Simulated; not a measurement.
# SbGa2S4Pd4Pb2Bi2, PBE: a self-consistent calculation at fixed positions

Program: an electronic-structure code (development build), plane waves with its own PAW datasets. The cell is a stack of two films. It was generated, and needn't be a real material.

## Input

Lengths are in Å, energies in eV and positions fractional. Keys for the starting density, mixing and convergence are left out.

```yaml
crystal:
  lattice:
    - [6.105664, -0.006769, 0.005727]
    - [-1.778123, 5.484055, -0.031746]
    - [0.010532, -0.06332, 11.505355]
  atoms:
    - { symbol: Sb, position: [0.402671, 0.312267, 0.122565] }
    - { symbol: Ga, position: [0.64246, 0.957433, 0.334719] }
    - { symbol: Ga, position: [0.017088, 0.649978, 0.235895] }
    - { symbol: S, position: [0.732756, 0.778012, 0.183369] }
    - { symbol: S, position: [0.063711, 0.449353, 0.063231] }
    - { symbol: S, position: [0.960152, 0.323519, 0.376879] }
    - { symbol: S, position: [0.312491, 0.021592, 0.307279] }
    - { symbol: Pd, position: [0.260739, 0.158652, 0.560713] }
    - { symbol: Pd, position: [0.144711, 0.653024, 0.836407] }
    - { symbol: Pd, position: [0.735852, 0.236481, 0.898466] }
    - { symbol: Pd, position: [0.845764, 0.837139, 0.670541] }
    - { symbol: Pb, position: [0.774562, 0.31275, 0.638028] }
    - { symbol: Pb, position: [0.630945, 0.691353, 0.885268] }
    - { symbol: Bi, position: [0.3623, 0.688624, 0.601307] }
    - { symbol: Bi, position: [0.272449, 0.127493, 0.820984] }
kpoints:
  mp_grid: { grid: [3, 4, 2], shift: [0.0, 0.5, 0.5] }
magnetization:
  spin_polarized: false
scf:
  occupations: { method: fermi_dirac, width: 0.0868 }
  lower_state_search: "off"
hamiltonian:
  pseudopotentials: { kind: paw }
  xc: pbe
basis:
  ecutwfc: 420
```

## Result

- Free energy: -94157.5718 eV per cell, -6277.1715 eV per atom (its zero depends on the PAW datasets)
- Energy extrapolated to zero smearing: -94157.4857 eV per cell
- Valence electrons: 195
- k-points at the start of the run: 12
- Spin: not polarised

Electrons near each atom are the smooth valence density's integral over a sphere (radii in Å: Sb 1.40, Ga 1.40, S 1.32, Pd 1.40, Pb 1.40, Bi 1.40). The spheres may overlap, only waves up to 11 Å⁻¹ are summed, and the values aren't ionic charges.

| Atom | Electrons |
|---|---|
| Sb 1 | 12.91 |
| Ga 2 | 12.24 |
| Ga 3 | 12.17 |
| S 4 | 5.46 |
| S 5 | 5.26 |
| S 6 | 5.21 |
| S 7 | 5.34 |
| Pd 8 | 17.06 |
| Pd 9 | 17.19 |
| Pd 10 | 17.13 |
| Pd 11 | 17.16 |
| Pb 12 | 11.91 |
| Pb 13 | 11.97 |
| Bi 14 | 12.71 |
| Bi 15 | 12.79 |

Long-wave Fourier components of the smooth valence density, as its integral over the cell times exp(-iG·r), in electrons:

| h k l | d, Å | Re | Im |
|---|---|---|---|
| 0 0 1 | 11.505 | 1.02 | 37.4 |
| 1 0 0 | 5.806 | 1.21 | -0.97 |
| 0 0 2 | 5.752 | -24.2 | -0.71 |
| 0 1 0 | 5.482 | 2.98 | -0.92 |
| 1 0 -1 | 5.187 | -2.07 | 2.72 |
| 1 0 1 | 5.180 | -2.36 | 10.8 |
| 0 1 -1 | 4.970 | -18.7 | -4.19 |
| 0 1 1 | 4.928 | -23.5 | -2.27 |
| 1 -1 0 | 4.795 | -6.59 | -9.28 |
| 1 -1 1 | 4.439 | -4.42 | -4.56 |
| 1 -1 -1 | 4.413 | -10.4 | -9.13 |
| 1 0 -2 | 4.090 | -3.85 | -7.30 |
| 1 0 2 | 4.083 | -26.0 | -8.08 |
| 0 1 -2 | 3.990 | -1.65 | -35.8 |

This state isn't known to be the ground state.
